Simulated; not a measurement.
# HN2Be2, PBE: a self-consistent calculation at fixed positions

Program: an electronic-structure code (development build), plane waves with its own PAW datasets. The cell is a known structure type with other elements put in, at an estimated volume. It was generated, and needn't be a real material.

## Input

Lengths are in Å, energies in eV and positions fractional. Keys for the starting density, mixing and convergence are left out.

```yaml
crystal:
  lattice:
    - [1.379366, 2.389128, 0.0]
    - [-1.379366, 2.389128, 0.0]
    - [0.0, 0.0, 4.749578]
  atoms:
    - { symbol: H, position: [0.0, 0.0, 0.0] }
    - { symbol: "N", position: [0.33333, 0.33334, 0.2759] }
    - { symbol: "N", position: [0.66667, 0.66666, 0.7241] }
    - { symbol: Be, position: [0.33333, 0.33334, 0.622] }
    - { symbol: Be, position: [0.66667, 0.66666, 0.378] }
kpoints:
  mp_grid: { grid: [7, 7, 4], shift: [0.0, 0.0, 0.5] }
magnetization:
  spin_polarized: false
scf:
  occupations: { method: gaussian, width: 0.1566 }
  lower_state_search: "off"
hamiltonian:
  pseudopotentials: { kind: paw }
  xc: pbe
basis:
  ecutwfc: 420
```

## Result

- Free energy: -967.5981 eV per cell, -193.5196 eV per atom (its zero depends on the PAW datasets)
- Energy extrapolated to zero smearing: -967.5881 eV per cell
- Valence electrons: 15
- k-points at the start of the run: 24
- Spin: not polarised

Electrons near each atom are the smooth valence density's integral over a sphere (radii in Å: H 0.66, N 1.02, Be 1.31). The spheres may overlap, only waves up to 11 Å⁻¹ are summed, and the values aren't ionic charges.

| Atom | Electrons |
|---|---|
| H 1 | 0.34 |
| N 2 | 5.04 |
| N 3 | 5.04 |
| Be 4 | 4.63 |
| Be 5 | 4.63 |

Long-wave Fourier components of the smooth valence density, as its integral over the cell times exp(-iG·r), in electrons:

| h k l | d, Å | Re | Im |
|---|---|---|---|
| 0 0 1 | 4.750 | -2.43 | 0.00 |
| 1 0 0 | 2.389 | -2.74 | 0.00 |
| 1 1 0 | 2.389 | -2.74 | 0.00 |
| 0 1 0 | 2.389 | -2.74 | 0.00 |
| 0 0 2 | 2.375 | -4.74 | 0.00 |
| 0 1 1 | 2.134 | -2.93 | 0.00 |
| 0 1 -1 | 2.134 | 4.60 | 0.00 |
| 1 0 1 | 2.134 | -2.93 | 0.00 |
| 1 0 -1 | 2.134 | 4.60 | 0.00 |
| 1 1 1 | 2.134 | 4.60 | 0.00 |
| 1 1 -1 | 2.134 | -2.93 | 0.00 |
| 0 1 2 | 1.684 | 2.34 | 0.00 |
| 0 1 -2 | 1.684 | 0.61 | 0.00 |
| 1 0 2 | 1.684 | 2.34 | 0.00 |

This state isn't known to be the ground state.
